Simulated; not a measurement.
# NaIr, HSE06 with spin-orbit coupling: a self-consistent calculation at fixed positions

Program: an electronic-structure code (development build), plane waves with its own PAW datasets. The cell is a known structure type with other elements put in, at an estimated volume. It was generated, and needn't be a real material.

## Input

Lengths are in Å, energies in eV and positions fractional. Keys for the starting density, mixing and convergence are left out.

```yaml
crystal:
  lattice:
    - [3.270853, 0.0, 0.0]
    - [0.0, 3.270853, 0.0]
    - [0.0, 0.0, 3.270853]
  atoms:
    - { symbol: Na, position: [0.0, 0.0, 0.0] }
    - { symbol: Ir, position: [0.5, 0.5, 0.5] }
kpoints:
  mp_grid: { grid: [3, 3, 3], shift: [0, 0, 0] }
magnetization:
  noncollinear: true
  spin_orbit: true
scf:
  occupations: { method: fermi_dirac, width: 0.0447 }
hamiltonian:
  pseudopotentials: { kind: paw_fr }
  xc: hse06
basis:
  ecutwfc: 420
```

## Result

The hybrid ran on the mesh above. Its free energy and density were then corrected to a 6×6×6 mesh, by adding the change that a PBE run showed between the two meshes.

- Free energy: -13431.3493 eV per cell, -6715.6747 eV per atom (its zero depends on the PAW datasets)
- Valence electrons: 26
- k-points at the start of the run: 4
- Spin: spinor wavefunctions, with every site's spin moment under 0.01 μB

Electrons near each atom are the smooth valence density's integral over a sphere (radii in Å: Na 1.40, Ir 1.40). The spheres may overlap, only waves up to 11 Å⁻¹ are summed, and the values aren't ionic charges.

| Atom | Electrons |
|---|---|
| Na 1 | 8.69 |
| Ir 2 | 15.59 |

Long-wave Fourier components of the smooth valence density, as its integral over the cell times exp(-iG·r), in electrons:

| h k l | d, Å | Re | Im |
|---|---|---|---|
| 0 0 1 | 3.271 | -3.84 | 0.00 |
| 0 1 0 | 3.271 | -3.84 | 0.00 |
| 1 0 0 | 3.271 | -3.84 | 0.00 |
| 0 1 1 | 2.313 | 13.1 | 0.00 |
| 0 1 -1 | 2.313 | 13.1 | 0.00 |
| 1 0 1 | 2.313 | 13.1 | 0.00 |
| 1 0 -1 | 2.313 | 13.1 | 0.00 |
| 1 1 0 | 2.313 | 13.1 | 0.00 |
| 1 -1 0 | 2.313 | 13.1 | 0.00 |
| 1 1 1 | 1.888 | 0.03 | 0.00 |
| 1 1 -1 | 1.888 | 0.03 | 0.00 |
| 1 -1 1 | 1.888 | 0.03 | 0.00 |
| 1 -1 -1 | 1.888 | 0.03 | 0.00 |
| 0 0 2 | 1.635 | 8.28 | 0.00 |

This state isn't known to be the ground state.
